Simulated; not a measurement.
# Li2Fe2O4, r2SCAN +U: a self-consistent calculation at fixed positions

Program: an electronic-structure code (development build), plane waves with its own PAW datasets. The cell is a known structure type with other elements put in, at an estimated volume. It was generated, and needn't be a real material.

## Input

Lengths are in Å, energies in eV and positions fractional. Keys for the starting density, mixing and convergence are left out.

```yaml
crystal:
  lattice:
    - [1.39372906, 2.41401006, 0.0]
    - [-1.39372906, 2.41401006, 0.0]
    - [0.0, 0.0, 9.98083864]
  symmetry: { detect: false, time_reversal: true }
  atoms:
    - { symbol: Li, position: [0.0, 0.0, 0.0] }
    - { symbol: Li, position: [0.0, 0.0, 0.5] }
    - { symbol: Fe, position: [0.3333, 0.3334, 0.75], spin: 4.0 }
    - { symbol: Fe, position: [0.6666, 0.6667, 0.25], spin: 4.0 }
    - { symbol: O, position: [0.3333, 0.3334, 0.1285] }
    - { symbol: O, position: [0.6666, 0.6667, 0.6285] }
    - { symbol: O, position: [0.3333, 0.3334, 0.3715] }
    - { symbol: O, position: [0.6667, 0.6667, 0.8715] }
kpoints:
  mp_grid: { grid: [7, 7, 2], shift: [0.0, 0.0, 0.0] }
magnetization:
  spin_polarized: true
scf:
  occupations: { method: fermi_dirac }
  lower_state_search: standard
hamiltonian:
  pseudopotentials: { kind: paw }
  xc: r2scan
  hubbard:
    projectors: all-electron-ortho-atomic
    sites: [{ species: Fe, l: d, u_eff: 1.5 }]
basis:
  ecutwfc: 500
```

## Result

- Free energy: -11658.3968 eV per cell, -1457.2996 eV per atom (its zero depends on the PAW datasets)
- Energy extrapolated to zero smearing: -11658.3956 eV per cell
- Valence electrons: 62
- k-points at the start of the run: 50
- Spin: collinear
- Total spin moment of the cell: about 0.0 μB

Electrons near each atom are the smooth valence density's integral over a sphere (radii in Å: Li 1.40, Fe 1.40, O 0.95). The spheres may overlap, only waves up to 11 Å⁻¹ are summed, and the values aren't ionic charges. The spin moments are the program's own, from other spheres that don't overlap.

| Atom | Electrons | Spin moment, μB |
|---|---|---|
| Li 1 | 3.64 | 0.00 |
| Li 2 | 3.64 | 0.00 |
| Fe 3 | 16.06 | -3.84 |
| Fe 4 | 16.06 | 3.84 |
| O 5 | 5.78 | 0.39 |
| O 6 | 5.78 | -0.39 |
| O 7 | 5.78 | 0.39 |
| O 8 | 5.78 | -0.39 |

Long-wave Fourier components of the smooth valence density, as the integral over the cell of the density times exp(-iG·r), in electrons:

| h k l | d, Å | Re | Im |
|---|---|---|---|
| 0 0 2 | 4.990 | -23.5 | 0.00 |
| 0 0 4 | 2.495 | 7.69 | 0.00 |
| 1 1 0 | 2.414 | -14.1 | 0.00 |
| 0 1 0 | 2.414 | -14.1 | 0.01 |
| 1 0 0 | 2.414 | -14.1 | -0.01 |
| 1 1 1 | 2.346 | -7.28 | 0.00 |
| 1 1 -1 | 2.346 | 7.28 | 0.00 |
| 0 1 1 | 2.346 | 7.28 | 0.00 |
| 0 1 -1 | 2.346 | -7.28 | 0.00 |
| 1 0 1 | 2.346 | 7.28 | 0.01 |
| 1 0 -1 | 2.346 | -7.28 | 0.00 |
| 1 1 2 | 2.173 | 12.5 | 0.00 |
| 1 1 -2 | 2.173 | 12.5 | 0.00 |
| 0 1 2 | 2.173 | 12.5 | 0.00 |

This state isn't known to be the ground state.
